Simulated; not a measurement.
# C4B4Nd2, PBE: a self-consistent calculation at fixed positions

Program: an electronic-structure code (development build), plane waves with its own PAW datasets. The cell is strained, with displaced atoms. It was generated, and needn't be a real material.

## Input

Lengths are in Å, energies in eV and positions fractional. Keys for the starting density, mixing and convergence are left out.

```yaml
crystal:
  lattice:
    - [5.412006, -0.132761, 0.07557]
    - [-0.132761, 5.414355, -0.029457]
    - [0.052881, -0.020613, 3.864181]
  atoms:
    - { symbol: C, position: [0.158498, 0.66106, 0.495146], spin: 0.0 }
    - { symbol: C, position: [0.338089, 0.159135, 0.499211], spin: 0.0 }
    - { symbol: C, position: [0.842068, 0.344829, 0.503281], spin: 0.0 }
    - { symbol: C, position: [0.672613, 0.852261, 0.516351], spin: 0.0 }
    - { symbol: B, position: [0.357989, 0.85796, 0.496342], spin: 0.0 }
    - { symbol: B, position: [0.134595, 0.360765, 0.498147], spin: 0.0 }
    - { symbol: B, position: [0.637353, 0.145698, 0.500142], spin: 0.0 }
    - { symbol: B, position: [0.855199, 0.643595, 0.497442], spin: 0.0 }
    - { symbol: Nd, position: [0.008404, 0.991282, 0.999604], spin: 3.0 }
    - { symbol: Nd, position: [0.495062, 0.498387, 0.008571], spin: 3.0 }
kpoints:
  mp_grid: { grid: [4, 4, 5], shift: [0.5, 0.0, 0.0] }
magnetization:
  spin_polarized: true
scf:
  occupations: { method: fermi_dirac }
hamiltonian:
  pseudopotentials: { kind: paw }
  xc: pbe
basis:
  ecutwfc: 420
```

## Result

- Free energy: -16293.3957 eV per cell, -1629.3396 eV per atom (its zero depends on the PAW datasets)
- Energy extrapolated to zero smearing: -16293.2701 eV per cell
- Valence electrons: 56
- k-points at the start of the run: 40
- Spin: collinear
- Total spin moment of the cell: about 6.7 μB

Electrons near each atom are the smooth valence density's integral over a sphere (radii in Å: C 1.06, B 1.15, Nd 1.40). The spheres may overlap, only waves up to 11 Å⁻¹ are summed, and the values aren't ionic charges. The spin moments are the program's own, from other spheres that don't overlap.

| Atom | Electrons | Spin moment, μB |
|---|---|---|
| C 1 | 4.29 | -0.01 |
| C 2 | 4.19 | -0.02 |
| C 3 | 4.29 | -0.01 |
| C 4 | 4.19 | -0.02 |
| B 5 | 3.69 | 0.00 |
| B 6 | 3.68 | 0.00 |
| B 7 | 3.76 | 0.00 |
| B 8 | 3.70 | 0.00 |
| Nd 9 | 11.61 | 3.14 |
| Nd 10 | 11.61 | 3.21 |

Long-wave Fourier components of the smooth valence density, as its integral over the cell times exp(-iG·r), in electrons:

| h k l | d, Å | Re | Im |
|---|---|---|---|
| 0 1 0 | 5.409 | 0.08 | 0.42 |
| 1 0 0 | 5.406 | 0.34 | -0.74 |
| 1 -1 0 | 3.921 | 10.9 | -0.92 |
| 0 0 1 | 3.863 | -2.20 | -0.28 |
| 1 1 0 | 3.734 | 10.4 | 0.65 |
| 1 0 1 | 3.184 | -0.67 | -0.44 |
| 0 1 -1 | 3.158 | 0.00 | -0.21 |
| 0 1 1 | 3.129 | -0.16 | 0.93 |
| 1 0 -1 | 3.103 | 0.11 | -0.93 |
| 1 -1 1 | 2.789 | 16.3 | -0.56 |
| 1 -1 -1 | 2.715 | 16.1 | -0.20 |
| 0 2 0 | 2.705 | 6.92 | 0.95 |
| 2 0 0 | 2.703 | 6.40 | -0.12 |
| 1 1 1 | 2.701 | 15.8 | -0.47 |

This state isn't known to be the ground state. An open f shell has many self-consistent states, and a run often ends in a higher one.
